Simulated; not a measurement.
# Cu4S8Y4, a composed functional: a self-consistent calculation at fixed positions

Program: an electronic-structure code (development build), plane waves with its own PAW datasets. The cell is a crystal's, with a point defect. It was generated, and needn't be a real material.

## Input

Lengths are in Å, energies in eV and positions fractional. Keys for the starting density, mixing and convergence are left out.

```yaml
crystal:
  lattice:
    - [13.691508, 0.038872, -0.197705]
    - [0.011504, 3.926049, -0.08212]
    - [-0.092449, -0.129761, 6.266726]
  atoms:
    - { symbol: Cu, position: [0.458984, 0.32472, 0.383781] }
    - { symbol: Cu, position: [0.058568, 0.744175, 0.874549] }
    - { symbol: S, position: [0.934767, 0.260803, 0.092854] }
    - { symbol: Cu, position: [0.548254, 0.664154, 0.613388] }
    - { symbol: S, position: [0.465866, 0.276893, 0.763265] }
    - { symbol: S, position: [0.039681, 0.738779, 0.282884] }
    - { symbol: S, position: [0.972755, 0.259417, 0.759853] }
    - { symbol: S, position: [0.522287, 0.749487, 0.252445] }
    - { symbol: "Y", position: [0.129814, 0.204058, 0.473867] }
    - { symbol: "Y", position: [0.357418, 0.73119, 0.012591] }
    - { symbol: "Y", position: [0.633048, 0.293161, 0.994968] }
    - { symbol: "Y", position: [0.876152, 0.773003, 0.509652] }
    - { symbol: Cu, position: [0.282291, 0.275741, 0.232021] }
    - { symbol: S, position: [0.195826, 0.767667, 0.735687] }
    - { symbol: S, position: [0.809165, 0.238833, 0.25685] }
    - { symbol: S, position: [0.71189, 0.80822, 0.778358] }
kpoints:
  mp_grid: { grid: [2, 5, 3], shift: [0.5, 0.0, 0.0] }
magnetization:
  spin_polarized: false
scf:
  occupations: { method: fermi_dirac }
  lower_state_search: "off"
hamiltonian:
  pseudopotentials: { kind: paw }
  xc:
    exchange: { pbe: { weight: 1.0, kappa: 0.477, mu: 0.217 } }
    correlation: lyp
basis:
  ecutwfc: 420
```

## Result

- Free energy: -49026.1528 eV per cell, -3064.1346 eV per atom (its zero depends on the PAW datasets)
- Energy extrapolated to zero smearing: -49026.0560 eV per cell
- Valence electrons: 168
- k-points at the start of the run: 15
- Spin: not polarised

Electrons near each atom are the smooth valence density's integral over a sphere (radii in Å: Cu 1.40, S 1.32, Y 1.40). The spheres may overlap, only waves up to 11 Å⁻¹ are summed, and the values aren't ionic charges.

| Atom | Electrons |
|---|---|
| Cu 1 | 18.87 |
| Cu 2 | 18.76 |
| S 3 | 5.61 |
| Cu 4 | 18.79 |
| S 5 | 5.53 |
| S 6 | 5.57 |
| S 7 | 5.60 |
| S 8 | 5.62 |
| Y 9 | 9.06 |
| Y 10 | 8.94 |
| Y 11 | 8.88 |
| Y 12 | 8.89 |
| Cu 13 | 18.53 |
| S 14 | 5.57 |
| S 15 | 5.62 |
| S 16 | 5.42 |

Long-wave Fourier components of the smooth valence density, as its integral over the cell times exp(-iG·r), in electrons:

| h k l | d, Å | Re | Im |
|---|---|---|---|
| 1 0 0 | 13.687 | -13.3 | -18.0 |
| 2 0 0 | 6.843 | 33.8 | -4.97 |
| 0 0 1 | 6.261 | -8.09 | -4.33 |
| 1 0 -1 | 5.757 | 31.6 | -15.8 |
| 1 0 1 | 5.632 | -0.24 | 7.27 |
| 2 0 -1 | 4.688 | -43.1 | -21.3 |
| 3 0 0 | 4.562 | -7.05 | 1.43 |
| 2 0 1 | 4.554 | 13.8 | 14.8 |
| 0 1 0 | 3.924 | -17.8 | 0.10 |
| 1 1 0 | 3.776 | 6.62 | 16.9 |
| 1 -1 0 | 3.767 | 30.0 | -13.1 |
| 3 0 -1 | 3.739 | 37.0 | -6.82 |
| 3 0 1 | 3.637 | 49.1 | -6.50 |
| 4 0 0 | 3.422 | 13.8 | -22.3 |

This state isn't known to be the ground state.
